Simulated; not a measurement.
# Sn3NiCa, a composed functional: a self-consistent calculation at fixed positions

Program: an electronic-structure code (development build), plane waves with its own PAW datasets. The cell is a known structure type with other elements put in, then strained and with its atoms displaced. It was generated, and needn't be a real material.

## Input

Lengths are in Å, energies in eV and positions fractional. Keys for the starting density, mixing and convergence are left out.

```yaml
crystal:
  lattice:
    - [0.008364, 4.689754, -0.002689]
    - [4.68894, 0.008364, 0.009066]
    - [2.338248, 2.352145, -5.384869]
  atoms:
    - { symbol: Sn, position: [0.775486, 0.21419, 0.519829] }
    - { symbol: Sn, position: [0.209913, 0.764539, 0.50538] }
    - { symbol: Sn, position: [0.40534, 0.416264, 0.136941] }
    - { symbol: Ni, position: [0.664683, 0.695146, 0.666396] }
    - { symbol: Ca, position: [0.002384, 0.959072, 0.005161] }
kpoints:
  mp_grid: { grid: [3, 3, 2], shift: [0, 0, 0] }
magnetization:
  spin_polarized: false
scf:
  occupations: { method: methfessel_paxton, width: 0.0855 }
hamiltonian:
  pseudopotentials: { kind: paw }
  xc:
    exchange: pbe
    correlation: pbe
    exx: { coeff: 0.119, omega: 0.315 }
basis:
  ecutwfc: 420
```

## Result

The hybrid ran on the mesh above. Its free energy and density were then corrected to a 4×4×4 mesh, by adding the change that a PBE run showed between the two meshes.

- Free energy: -25735.4438 eV per cell, -5147.0888 eV per atom (its zero depends on the PAW datasets)
- Valence electrons: 70
- k-points at the start of the run: 10
- Spin: not polarised

Electrons near each atom are the smooth valence density's integral over a sphere (radii in Å: Sn 1.40, Ni 1.38, Ca 1.40). The spheres may overlap, only waves up to 11 Å⁻¹ are summed, and the values aren't ionic charges.

| Atom | Electrons |
|---|---|
| Sn 1 | 12.43 |
| Sn 2 | 12.38 |
| Sn 3 | 12.33 |
| Ni 4 | 18.01 |
| Ca 5 | 8.36 |

Long-wave Fourier components of the smooth valence density, as its integral over the cell times exp(-iG·r), in electrons:

| h k l | d, Å | Re | Im |
|---|---|---|---|
| 0 0 1 | 5.388 | -15.7 | 7.01 |
| 0 1 0 | 4.306 | -4.19 | 11.6 |
| 1 0 1 | 4.302 | -15.8 | -11.1 |
| 1 0 0 | 4.298 | -5.31 | 7.71 |
| 0 1 1 | 4.293 | -15.4 | -6.91 |
| 1 1 1 | 3.322 | 10.9 | 0.57 |
| 1 -1 0 | 3.310 | 12.1 | 2.05 |
| 0 1 -1 | 2.857 | 13.7 | -9.03 |
| 1 0 2 | 2.853 | 19.8 | 6.31 |
| 1 0 -1 | 2.850 | 15.3 | -7.84 |
| 0 1 2 | 2.846 | 16.5 | 5.83 |
| 1 1 0 | 2.830 | 15.3 | -0.24 |
| 1 1 2 | 2.825 | 22.2 | 8.30 |
| 1 -1 1 | 2.825 | 15.8 | 1.50 |

This state isn't known to be the ground state.
